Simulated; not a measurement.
# Te2AuAg, r2SCAN: a self-consistent calculation at fixed positions

Program: an electronic-structure code (development build), plane waves with its own PAW datasets. The cell is a known structure type with other elements put in, at an estimated volume. It was generated, and needn't be a real material.

## Input

Lengths are in Å, energies in eV and positions fractional. Keys for the starting density, mixing and convergence are left out.

```yaml
crystal:
  lattice:
    - [3.188746, 0.0, 0.0]
    - [0.0, 4.139238, 0.0]
    - [0.0, 0.0, 7.026484]
  atoms:
    - { symbol: Te, position: [0.5, 0.5, 0.779] }
    - { symbol: Au, position: [0.5, 0.0, 0.539] }
    - { symbol: Ag, position: [0.0, 0.5, 0.462] }
    - { symbol: Te, position: [0.0, 0.0, 0.22] }
kpoints:
  mp_grid: { grid: [6, 4, 3], shift: [0.5, 0.5, 0.5] }
magnetization:
  spin_polarized: false
scf:
  occupations: { method: gaussian, width: 0.2675 }
  lower_state_search: "off"
hamiltonian:
  pseudopotentials: { kind: paw }
  xc: r2scan
basis:
  ecutwfc: 500
```

## Result

- Free energy: -34756.0009 eV per cell, -8689.0002 eV per atom (its zero depends on the PAW datasets)
- Energy extrapolated to zero smearing: -34755.9791 eV per cell
- Valence electrons: 70
- k-points at the start of the run: 12
- Spin: not polarised

Electrons near each atom are the smooth valence density's integral over a sphere (radii in Å: Te 1.40, Au 1.40, Ag 1.40). The spheres may overlap, only waves up to 11 Å⁻¹ are summed, and the values aren't ionic charges.

| Atom | Electrons |
|---|---|
| Te 1 | 14.17 |
| Au 2 | 18.21 |
| Ag 3 | 18.50 |
| Te 4 | 14.17 |

Long-wave Fourier components of the smooth valence density, as the integral over the cell of the density times exp(-iG·r), in electrons:

| h k l | d, Å | Re | Im |
|---|---|---|---|
| 0 0 1 | 7.027 | -28.4 | 0.06 |
| 0 1 0 | 4.139 | -0.56 | 0.00 |
| 0 1 1 | 3.566 | 0.76 | -14.4 |
| 0 1 -1 | 3.566 | 0.76 | 14.4 |
| 0 0 2 | 3.513 | 4.31 | 0.03 |
| 1 0 0 | 3.189 | 0.87 | 0.00 |
| 1 0 1 | 2.904 | -0.88 | -23.6 |
| 1 0 -1 | 2.904 | -0.88 | 23.6 |
| 0 1 2 | 2.679 | -0.94 | -16.3 |
| 0 1 -2 | 2.679 | -0.94 | 16.3 |
| 1 1 0 | 2.526 | -4.95 | 0.00 |
| 1 -1 0 | 2.526 | -4.95 | 0.00 |
| 1 1 1 | 2.377 | 21.6 | 0.23 |
| 1 1 -1 | 2.377 | 21.6 | -0.23 |

This state isn't known to be the ground state.
